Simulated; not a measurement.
# Cs3F6Tl, a composed functional: a self-consistent calculation at fixed positions

Program: an electronic-structure code (development build), plane waves with its own PAW datasets. The cell is a known structure type with other elements put in, at an estimated volume. It was generated, and needn't be a real material.

## Input

Lengths are in Å, energies in eV and positions fractional. Keys for the starting density, mixing and convergence are left out.

```yaml
crystal:
  lattice:
    - [0.0, 6.584377, 0.0]
    - [6.584377, 0.0, 0.0]
    - [3.292188, 3.292188, -4.754263]
  atoms:
    - { symbol: Cs, position: [0.5, 0.5, 0.0] }
    - { symbol: F, position: [0.21, 0.21, 0.58] }
    - { symbol: F, position: [0.79, 0.79, 0.42] }
    - { symbol: Cs, position: [0.75, 0.25, 0.5] }
    - { symbol: Cs, position: [0.25, 0.75, 0.5] }
    - { symbol: F, position: [0.0, 0.29, 0.0] }
    - { symbol: F, position: [0.29, 0.0, 0.0] }
    - { symbol: F, position: [0.0, 0.71, 0.0] }
    - { symbol: F, position: [0.71, 0.0, 0.0] }
    - { symbol: Tl, position: [0.0, 0.0, 0.0] }
kpoints:
  mp_grid: { grid: [4, 4, 4], shift: [0.0, 0.0, 0.0] }
magnetization:
  spin_polarized: false
scf:
  occupations: { method: gaussian, width: 0.1163 }
  lower_state_search: "off"
hamiltonian:
  pseudopotentials: { kind: paw }
  xc: { exchange: { pbe: 0.74, slater: 0.26 }, correlation: pbe }
basis:
  ecutwfc: 420
```

## Result

- Free energy: -32991.6089 eV per cell, -3299.1609 eV per atom (its zero depends on the PAW datasets)
- Energy extrapolated to zero smearing: -32991.6089 eV per cell
- Valence electrons: 82
- k-points at the start of the run: 13
- Spin: not polarised

Electrons near each atom are the smooth valence density's integral over a sphere (radii in Å: Cs 1.40, F 0.96, Tl 1.40). The spheres may overlap, only waves up to 11 Å⁻¹ are summed, and the values aren't ionic charges.

| Atom | Electrons |
|---|---|
| Cs 1 | 6.69 |
| F 2 | 6.74 |
| F 3 | 6.74 |
| Cs 4 | 6.72 |
| Cs 5 | 6.72 |
| F 6 | 6.79 |
| F 7 | 6.79 |
| F 8 | 6.79 |
| F 9 | 6.79 |
| Tl 10 | 12.60 |

Long-wave Fourier components of the smooth valence density, as its integral over the cell times exp(-iG·r), in electrons:

| h k l | d, Å | Re | Im |
|---|---|---|---|
| 1 0 1 | 5.413 | 17.4 | 0.00 |
| 0 1 0 | 5.413 | 17.4 | 0.00 |
| 0 1 1 | 5.413 | 17.4 | 0.00 |
| 1 0 0 | 5.413 | 17.4 | 0.00 |
| 0 0 1 | 4.754 | 18.6 | 0.00 |
| 1 1 1 | 4.656 | 10.5 | 0.00 |
| 1 -1 0 | 4.656 | 10.5 | 0.00 |
| 1 1 2 | 3.326 | 2.42 | 0.00 |
| 1 1 0 | 3.326 | 2.42 | 0.00 |
| 1 -1 1 | 3.326 | 2.42 | 0.00 |
| 1 -1 -1 | 3.326 | 2.42 | 0.00 |
| 0 2 1 | 3.292 | 31.4 | 0.00 |
| 2 0 1 | 3.292 | 31.4 | 0.00 |
| 0 1 2 | 2.856 | 4.59 | 0.00 |

This state isn't known to be the ground state.
